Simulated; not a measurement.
# Sc2Pt6, PBE: a self-consistent calculation at fixed positions

Program: an electronic-structure code (development build), plane waves with its own PAW datasets. The cell is strained, with displaced atoms. It was generated, and needn't be a real material.

## Input

Lengths are in Å, energies in eV and positions fractional. Keys for the starting density, mixing and convergence are left out.

```yaml
crystal:
  lattice:
    - [4.017541, 0.016287, -4.04655]
    - [0.010106, 3.966622, -0.006181]
    - [4.027062, 0.003925, 4.056071]
  atoms:
    - { symbol: Sc, position: [0.992282, 0.017089, 0.027453] }
    - { symbol: Sc, position: [0.469514, 0.993045, 0.494973] }
    - { symbol: Pt, position: [0.244917, 0.482991, 0.719164] }
    - { symbol: Pt, position: [0.760023, 0.446851, 0.246059] }
    - { symbol: Pt, position: [0.009434, 0.008826, 0.518067] }
    - { symbol: Pt, position: [0.464377, 0.041097, 0.994107] }
    - { symbol: Pt, position: [0.291053, 0.544278, 0.231055] }
    - { symbol: Pt, position: [0.771441, 0.493863, 0.732444] }
kpoints:
  mp_grid: { grid: [3, 5, 3], shift: [0.0, 0.5, 0.0] }
magnetization:
  spin_polarized: false
scf:
  occupations: { method: fermi_dirac }
  lower_state_search: "off"
hamiltonian:
  pseudopotentials: { kind: paw }
  xc: pbe
basis:
  ecutwfc: 420
```

## Result

- Free energy: -79416.4607 eV per cell, -9927.0576 eV per atom (its zero depends on the PAW datasets)
- Energy extrapolated to zero smearing: -79416.3787 eV per cell
- Valence electrons: 130
- k-points at the start of the run: 23
- Spin: not polarised

Electrons near each atom are the smooth valence density's integral over a sphere (radii in Å: Sc 1.40, Pt 1.40). The spheres may overlap, only waves up to 11 Å⁻¹ are summed, and the values aren't ionic charges.

| Atom | Electrons |
|---|---|
| Sc 1 | 9.82 |
| Sc 2 | 9.91 |
| Pt 3 | 17.16 |
| Pt 4 | 17.08 |
| Pt 5 | 17.16 |
| Pt 6 | 17.13 |
| Pt 7 | 17.18 |
| Pt 8 | 17.02 |

Long-wave Fourier components of the smooth valence density, as its integral over the cell times exp(-iG·r), in electrons:

| h k l | d, Å | Re | Im |
|---|---|---|---|
| 0 0 1 | 5.715 | -2.51 | 0.20 |
| 1 0 0 | 5.702 | 0.10 | -5.32 |
| 1 0 -1 | 4.051 | -12.4 | -5.08 |
| 1 0 1 | 4.022 | -11.1 | 4.30 |
| 0 1 0 | 3.967 | -10.3 | -7.29 |
| 1 1 0 | 3.265 | 6.49 | -4.26 |
| 0 1 1 | 3.261 | 2.57 | -3.22 |
| 0 1 -1 | 3.256 | 0.37 | -2.32 |
| 1 -1 0 | 3.247 | -4.61 | -4.38 |
| 0 0 2 | 2.858 | -7.96 | -12.4 |
| 2 0 0 | 2.851 | -8.36 | 14.6 |
| 1 1 -1 | 2.839 | -6.65 | 13.0 |
| 1 1 1 | 2.832 | -8.51 | -7.91 |
| 1 -1 -1 | 2.830 | -8.65 | -5.97 |

This state isn't known to be the ground state.
